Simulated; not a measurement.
# Si4N4O2, HSE06: a self-consistent calculation at fixed positions

Program: an electronic-structure code (development build), plane waves with its own PAW datasets. The cell is a known structure type with other elements put in, at an estimated volume. It was generated, and needn't be a real material.

## Input

Lengths are in Å, energies in eV and positions fractional. Keys for the starting density, mixing and convergence are left out.

```yaml
crystal:
  lattice:
    - [4.553828, 2.806252, 0.0]
    - [4.553828, -2.806252, 0.0]
    - [0.0, 0.0, -4.989985]
  atoms:
    - { symbol: Si, position: [0.314, 0.028, 0.63] }
    - { symbol: Si, position: [0.686, 0.972, 0.13] }
    - { symbol: Si, position: [0.972, 0.686, 0.63] }
    - { symbol: Si, position: [0.028, 0.314, 0.13] }
    - { symbol: "N", position: [0.338, 0.052, 0.286] }
    - { symbol: "N", position: [0.662, 0.948, 0.786] }
    - { symbol: "N", position: [0.948, 0.662, 0.286] }
    - { symbol: "N", position: [0.052, 0.338, 0.786] }
    - { symbol: O, position: [0.276, 0.724, 0.77] }
    - { symbol: O, position: [0.724, 0.276, 0.27] }
kpoints:
  mp_grid: { grid: [3, 3, 2], shift: [0, 0, 0] }
magnetization:
  spin_polarized: false
scf:
  occupations: { method: fermi_dirac, width: 0.0127 }
hamiltonian:
  pseudopotentials: { kind: paw }
  xc: hse06
basis:
  ecutwfc: 420
```

## Result

The hybrid ran on the mesh above. Its free energy and density were then corrected to a 4×4×4 mesh, by adding the change that a PBE run showed between the two meshes.

- Free energy: -5223.1491 eV per cell, -522.3149 eV per atom (its zero depends on the PAW datasets)
- Valence electrons: 48
- k-points at the start of the run: 8
- Spin: not polarised

Electrons near each atom are the smooth valence density's integral over a sphere (radii in Å: Si 1.40, N 1.02, O 0.95). The spheres may overlap, only waves up to 11 Å⁻¹ are summed, and the values aren't ionic charges.

| Atom | Electrons |
|---|---|
| Si 1 | 4.77 |
| Si 2 | 4.77 |
| Si 3 | 4.77 |
| Si 4 | 4.77 |
| N 5 | 5.20 |
| N 6 | 5.20 |
| N 7 | 5.20 |
| N 8 | 5.20 |
| O 9 | 5.68 |
| O 10 | 5.68 |

Long-wave Fourier components of the smooth valence density, as its integral over the cell times exp(-iG·r), in electrons:

| h k l | d, Å | Re | Im |
|---|---|---|---|
| 0 1 0 | 4.778 | 4.38 | 0.00 |
| 1 0 0 | 4.778 | 4.38 | 0.00 |
| 1 1 0 | 4.554 | -6.92 | 0.00 |
| 0 1 1 | 3.451 | -6.79 | -0.94 |
| 0 1 -1 | 3.451 | 6.79 | -0.94 |
| 1 0 1 | 3.451 | 6.79 | 0.94 |
| 1 0 -1 | 3.451 | -6.79 | 0.94 |
| 1 -1 0 | 2.806 | -11.8 | 0.00 |
| 1 2 0 | 2.670 | -9.77 | 0.00 |
| 2 1 0 | 2.670 | -9.77 | 0.00 |
| 0 0 2 | 2.495 | -18.6 | 5.42 |
| 1 -1 1 | 2.446 | -12.2 | 4.06 |
| 1 -1 -1 | 2.446 | 12.2 | 4.06 |
| 0 2 0 | 2.389 | -5.16 | 0.00 |

This state isn't known to be the ground state.
